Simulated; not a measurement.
# Cr2HoOs2, a composed functional: a self-consistent calculation at fixed positions

Program: an electronic-structure code (development build), plane waves with its own PAW datasets. The cell is a known structure type with other elements put in, at an estimated volume. It was generated, and needn't be a real material.

## Input

Lengths are in Å, energies in eV and positions fractional. Keys for the starting density, mixing and convergence are left out.

```yaml
crystal:
  lattice:
    - [0.0, 4.08980165, 0.0]
    - [4.08980165, 0.0, 0.0]
    - [2.04490082, 2.04490082, -4.78721314]
  atoms:
    - { symbol: Cr, position: [0.375, 0.375, 0.25] }
    - { symbol: Cr, position: [0.625, 0.625, 0.75] }
    - { symbol: Ho, position: [0.0, 0.0, 0.0] }
    - { symbol: Os, position: [0.75, 0.25, 0.5] }
    - { symbol: Os, position: [0.25, 0.75, 0.5] }
kpoints:
  mp_grid: { grid: [5, 5, 4], shift: [0.5, 0.5, 0.5] }
magnetization:
  spin_polarized: false
scf:
  occupations: { method: fermi_dirac, width: 0.1026 }
  lower_state_search: "off"
hamiltonian:
  pseudopotentials: { kind: paw }
  xc: { exchange: { rpw86: 0.47, slater: 0.53 }, correlation: pbesol }
basis:
  ecutwfc: 420
```

## Result

- Free energy: -40398.5430 eV per cell, -8079.7086 eV per atom (its zero depends on the PAW datasets)
- Energy extrapolated to zero smearing: -40398.1486 eV per cell
- Valence electrons: 81
- k-points at the start of the run: 30
- Spin: not polarised

Electrons near each atom are the smooth valence density's integral over a sphere (radii in Å: Cr 1.40, Ho 1.40, Os 1.40). The spheres may overlap, only waves up to 11 Å⁻¹ are summed, and the values aren't ionic charges.

| Atom | Electrons |
|---|---|
| Cr 1 | 14.28 |
| Cr 2 | 14.28 |
| Ho 3 | 19.04 |
| Os 4 | 15.19 |
| Os 5 | 15.19 |

Long-wave Fourier components of the smooth valence density, as its integral over the cell times exp(-iG·r), in electrons:

| h k l | d, Å | Re | Im |
|---|---|---|---|
| 0 0 1 | 4.787 | -7.98 | 0.00 |
| 0 1 0 | 3.761 | 0.36 | 0.00 |
| 0 1 1 | 3.761 | 0.36 | 0.00 |
| 1 0 0 | 3.761 | 0.36 | 0.00 |
| 1 0 1 | 3.761 | 0.36 | 0.00 |
| 1 1 1 | 2.892 | 14.1 | 0.00 |
| 1 -1 0 | 2.892 | 14.1 | 0.00 |
| 0 1 2 | 2.516 | 23.5 | 0.00 |
| 0 1 -1 | 2.516 | 23.5 | 0.00 |
| 1 0 2 | 2.516 | 23.5 | 0.00 |
| 1 0 -1 | 2.516 | 23.5 | 0.00 |
| 1 1 0 | 2.475 | 25.9 | 0.00 |
| 1 1 2 | 2.475 | 25.9 | 0.00 |
| 1 -1 1 | 2.475 | 25.9 | 0.00 |

This state isn't known to be the ground state.
